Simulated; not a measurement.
# Ta3Ge6, PBE: a self-consistent calculation at fixed positions

Program: an electronic-structure code (development build), plane waves with its own PAW datasets. The cell is a slab in vacuum. It was generated, and needn't be a real material.

## Input

Lengths are in Å, energies in eV and positions fractional. Keys for the starting density, mixing and convergence are left out.

```yaml
crystal:
  lattice:
    - [4.868071, 0.0, 0.0]
    - [-0.05707, -6.542686, 0.0]
    - [0.0, 0.0, 20.64539615]
  atoms:
    - { symbol: Ta, position: [0.621004, 0.993154, 0.44810857] }
    - { symbol: Ta, position: [0.360785, 0.663124, 0.55059051] }
    - { symbol: Ta, position: [0.858337, 0.340967, 0.55002356] }
    - { symbol: Ge, position: [0.113829, 0.99698, 0.51010461] }
    - { symbol: Ge, position: [0.890389, 0.660562, 0.48227788] }
    - { symbol: Ge, position: [0.886819, 0.331272, 0.41340052] }
    - { symbol: Ge, position: [0.610522, 0.002895, 0.58828593] }
    - { symbol: Ge, position: [0.366065, 0.671393, 0.41171407] }
    - { symbol: Ge, position: [0.352047, 0.337937, 0.47882311] }
kpoints:
  mp_grid: { grid: [4, 3, 1], shift: [0.5, 0.0, 0.0] }
magnetization:
  spin_polarized: false
scf:
  occupations: { method: fermi_dirac }
  lower_state_search: "off"
hamiltonian:
  pseudopotentials: { kind: paw }
  xc: pbe
efield:
  axis: 3
  dipole_correction: true
  amplitude: 0.0
basis:
  ecutwfc: 420
```

## Result

- Free energy: -55560.4595 eV per cell, -6173.3844 eV per atom (its zero depends on the PAW datasets)
- Energy extrapolated to zero smearing: -55560.3464 eV per cell
- Valence electrons: 123
- k-points at the start of the run: 6
- Spin: not polarised

Electrons near each atom are the smooth valence density's integral over a sphere (radii in Å: Ta 1.40, Ge 1.40). The spheres may overlap, only waves up to 11 Å⁻¹ are summed, and the values aren't ionic charges.

| Atom | Electrons |
|---|---|
| Ta 1 | 11.23 |
| Ta 2 | 11.15 |
| Ta 3 | 11.13 |
| Ge 4 | 13.26 |
| Ge 5 | 13.34 |
| Ge 6 | 12.92 |
| Ge 7 | 12.86 |
| Ge 8 | 12.92 |
| Ge 9 | 13.26 |

Long-wave Fourier components of the smooth valence density, as its integral over the cell times exp(-iG·r), in electrons:

| h k l | d, Å | Re | Im |
|---|---|---|---|
| 0 0 1 | 20.645 | -113 | -5.82 |
| 0 0 2 | 10.323 | 86.9 | 9.75 |
| 0 0 3 | 6.882 | -52.9 | -10.7 |
| 0 1 0 | 6.543 | -0.91 | 0.68 |
| 0 1 1 | 6.237 | 1.02 | 7.83 |
| 0 1 -1 | 6.237 | 0.84 | -9.05 |
| 0 1 2 | 5.526 | -1.00 | -13.1 |
| 0 1 -2 | 5.526 | -0.91 | 14.1 |
| 0 0 4 | 5.161 | 20.7 | 8.74 |
| 1 0 0 | 4.868 | -4.19 | 3.56 |
| 0 1 3 | 4.742 | 0.68 | 13.2 |
| 0 1 -3 | 4.742 | 1.08 | -13.9 |
| 1 0 1 | 4.738 | -0.01 | -4.95 |
| 1 0 -1 | 4.738 | 5.02 | 0.41 |

This state isn't known to be the ground state.
